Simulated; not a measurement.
# Cd2CsCu, HSE06: a self-consistent calculation at fixed positions

Program: an electronic-structure code (development build), plane waves with its own PAW datasets. The cell is a known structure type with other elements put in, then strained and with its atoms displaced. It was generated, and needn't be a real material.

## Input

Lengths are in Å, energies in eV and positions fractional. Keys for the starting density, mixing and convergence are left out.

```yaml
crystal:
  lattice:
    - [0.095753, 3.708552, 3.829778]
    - [3.664825, 0.178093, 3.747437]
    - [3.722407, 3.683794, 0.120511]
  atoms:
    - { symbol: Cd, position: [0.274157, 0.249701, 0.24184] }
    - { symbol: Cd, position: [0.735987, 0.763863, 0.727218] }
    - { symbol: Cs, position: [0.021008, 0.969947, 0.01982] }
    - { symbol: Cu, position: [0.486414, 0.502935, 0.49247], spin: 1.0 }
kpoints:
  mp_grid: { grid: [3, 3, 3], shift: [0, 0, 0] }
magnetization:
  spin_polarized: true
scf:
  occupations: { method: gaussian, width: 0.0886 }
hamiltonian:
  pseudopotentials: { kind: paw }
  xc: hse06
basis:
  ecutwfc: 420
```

## Result

The hybrid ran on the mesh above. Its free energy and density were then corrected to a 4×5×4 mesh, by adding the change that a PBE run showed between the two meshes.

- Free energy: -28813.4033 eV per cell, -7203.3508 eV per atom (its zero depends on the PAW datasets)
- Valence electrons: 68
- k-points at the start of the run: 14
- Spin: collinear, with every site's spin moment under 0.01 μB

Electrons near each atom are the smooth valence density's integral over a sphere (radii in Å: Cd 1.40, Cs 1.40, Cu 1.40). The spheres may overlap, only waves up to 11 Å⁻¹ are summed, and the values aren't ionic charges.

| Atom | Electrons |
|---|---|
| Cd 1 | 18.76 |
| Cd 2 | 18.76 |
| Cs 3 | 6.84 |
| Cu 4 | 18.20 |

Long-wave Fourier components of the smooth valence density, as its integral over the cell times exp(-iG·r), in electrons:

| h k l | d, Å | Re | Im |
|---|---|---|---|
| 1 1 1 | 4.378 | -7.44 | -2.16 |
| 1 0 0 | 4.225 | -15.4 | -1.93 |
| 0 0 1 | 4.192 | -13.1 | -1.51 |
| 0 1 0 | 4.101 | -10.3 | 1.12 |
| 1 1 0 | 3.724 | -10.2 | 3.56 |
| 0 1 1 | 3.643 | -10.2 | -0.93 |
| 1 0 1 | 3.601 | -9.98 | -0.86 |
| 2 1 1 | 2.663 | 39.6 | 2.08 |
| 1 1 2 | 2.616 | 39.3 | 4.66 |
| 1 2 1 | 2.615 | 39.9 | 1.10 |
| 1 0 -1 | 2.593 | 39.5 | -2.59 |
| 0 1 -1 | 2.520 | 38.3 | -3.55 |
| 1 -1 0 | 2.509 | 38.2 | 1.03 |
| 2 2 1 | 2.284 | -15.3 | -2.06 |

This state isn't known to be the ground state.
